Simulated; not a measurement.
# SnI4, PBE: a self-consistent calculation at fixed positions

Program: an electronic-structure code (development build), plane waves with its own PAW datasets. The cell matches entry 1010043 of the Crystallography Open Database, at 0.972 times its volume per atom.

## Input

Lengths are in Å, energies in eV and positions fractional. Keys for the starting density, mixing and convergence are left out.

```yaml
crystal:
  lattice:
    - [6.06298, 0.0, 0.0]
    - [0.0, 6.06298, 0.0]
    - [0.0, 0.0, 6.06298]
  atoms:
    - { symbol: Sn, position: [0.0, 0.0, 0.0] }
    - { symbol: I, position: [0.25, 0.25, 0.25] }
    - { symbol: I, position: [0.75, 0.75, 0.25] }
    - { symbol: I, position: [0.25, 0.75, 0.75] }
    - { symbol: I, position: [0.75, 0.25, 0.75] }
kpoints:
  mp_grid: { grid: [3, 3, 3], shift: [0.5, 0.5, 0.5] }
magnetization:
  spin_polarized: false
scf:
  occupations: { method: fermi_dirac, width: 0.0538 }
  lower_state_search: "off"
hamiltonian:
  pseudopotentials: { kind: paw }
  xc: pbe
basis:
  ecutwfc: 420
```

## Result

- Free energy: -36077.2580 eV per cell, -7215.4516 eV per atom (its zero depends on the PAW datasets)
- Energy extrapolated to zero smearing: -36077.2580 eV per cell
- Valence electrons: 82
- k-points at the start of the run: 4
- Spin: not polarised

Electrons near each atom are the smooth valence density's integral over a sphere (radii in Å: Sn 1.40, I 1.40). The spheres may overlap, only waves up to 11 Å⁻¹ are summed, and the values aren't ionic charges.

| Atom | Electrons |
|---|---|
| Sn 1 | 12.33 |
| I 2 | 15.11 |
| I 3 | 15.11 |
| I 4 | 15.11 |
| I 5 | 15.11 |

Long-wave Fourier components of the smooth valence density, as its integral over the cell times exp(-iG·r), in electrons:

| h k l | d, Å | Re | Im |
|---|---|---|---|
| 0 0 1 | 6.063 | 11.8 | 0.00 |
| 0 1 0 | 6.063 | 11.8 | 0.00 |
| 1 0 0 | 6.063 | 11.8 | 0.00 |
| 0 1 1 | 4.287 | 9.99 | 0.00 |
| 0 1 -1 | 4.287 | 9.99 | 0.00 |
| 1 0 1 | 4.287 | 9.99 | 0.00 |
| 1 0 -1 | 4.287 | 9.99 | 0.00 |
| 1 1 0 | 4.287 | 9.99 | 0.00 |
| 1 -1 0 | 4.287 | 9.99 | 0.00 |
| 1 1 1 | 3.501 | 9.13 | 45.6 |
| 1 1 -1 | 3.501 | 9.13 | -45.6 |
| 1 -1 1 | 3.501 | 9.13 | -45.6 |
| 1 -1 -1 | 3.501 | 9.13 | 45.6 |
| 0 0 2 | 3.031 | -32.6 | 0.00 |

This state isn't known to be the ground state.
